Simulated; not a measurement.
# S4Sb4I4, PBE: a self-consistent calculation at fixed positions

Program: an electronic-structure code (development build), plane waves with its own PAW datasets. The cell is a slab in vacuum. It was generated, and needn't be a real material.

## Input

Lengths are in Å, energies in eV and positions fractional. Keys for the starting density, mixing and convergence are left out.

```yaml
crystal:
  lattice:
    - [8.512073, 0.0, 0.0]
    - [0.21089, -10.55631, 0.0]
    - [0.0, 0.0, 19.92072455]
  atoms:
    - { symbol: S, position: [0.824134, 0.946235, 0.55074599] }
    - { symbol: S, position: [0.153314, 0.931944, 0.4413996] }
    - { symbol: S, position: [0.329243, 0.411625, 0.44861578] }
    - { symbol: S, position: [0.64395, 0.436232, 0.54830176] }
    - { symbol: Sb, position: [0.107417, 0.995601, 0.57116455] }
    - { symbol: Sb, position: [0.874626, 0.851142, 0.42722749] }
    - { symbol: Sb, position: [0.612349, 0.368248, 0.42669131] }
    - { symbol: Sb, position: [0.366125, 0.500807, 0.57330869] }
    - { symbol: I, position: [0.463041, 0.755013, 0.51511919] }
    - { symbol: I, position: [0.474715, 0.107663, 0.48556735] }
    - { symbol: I, position: [0.979719, 0.612742, 0.48982786] }
    - { symbol: I, position: [0.973716, 0.258193, 0.51150536] }
kpoints:
  mp_grid: { grid: [2, 2, 1], shift: [0.5, 0.5, 0.0] }
magnetization:
  spin_polarized: false
scf:
  occupations: { method: fermi_dirac }
  lower_state_search: "off"
hamiltonian:
  pseudopotentials: { kind: paw }
  xc: pbe
efield:
  axis: 3
  dipole_correction: true
  amplitude: 0.017
basis:
  ecutwfc: 420
```

## Result

- Free energy: -59597.0988 eV per cell, -4966.4249 eV per atom (its zero depends on the PAW datasets)
- Energy extrapolated to zero smearing: -59597.0769 eV per cell
- Valence electrons: 152
- k-points at the start of the run: 2
- Spin: not polarised

Electrons near each atom are the smooth valence density's integral over a sphere (radii in Å: S 1.32, Sb 1.40, I 1.40). The spheres may overlap, only waves up to 11 Å⁻¹ are summed, and the values aren't ionic charges.

| Atom | Electrons |
|---|---|
| S 1 | 5.14 |
| S 2 | 5.12 |
| S 3 | 5.16 |
| S 4 | 5.20 |
| Sb 5 | 12.81 |
| Sb 6 | 12.85 |
| Sb 7 | 12.88 |
| Sb 8 | 12.85 |
| I 9 | 15.00 |
| I 10 | 15.00 |
| I 11 | 15.02 |
| I 12 | 15.00 |

Long-wave Fourier components of the smooth valence density, as its integral over the cell times exp(-iG·r), in electrons:

| h k l | d, Å | Re | Im |
|---|---|---|---|
| 0 0 1 | 19.921 | -142 | -0.32 |
| 0 1 0 | 10.556 | -0.65 | 0.84 |
| 0 0 2 | 9.960 | 116 | 0.40 |
| 0 1 1 | 9.328 | 0.13 | -0.92 |
| 0 1 -1 | 9.328 | 1.05 | -0.48 |
| 1 0 0 | 8.510 | 0.67 | -1.82 |
| 1 0 1 | 7.826 | 9.46 | 2.13 |
| 1 0 -1 | 7.826 | -10.8 | 1.26 |
| 0 1 2 | 7.245 | 0.46 | 0.69 |
| 0 1 -2 | 7.245 | -1.34 | -0.03 |
| 1 1 0 | 6.691 | 18.1 | 7.25 |
| 0 0 3 | 6.640 | -80.4 | -0.11 |
| 1 -1 0 | 6.562 | 14.6 | -10.3 |
| 1 0 2 | 6.470 | -16.5 | -2.13 |

This state isn't known to be the ground state.
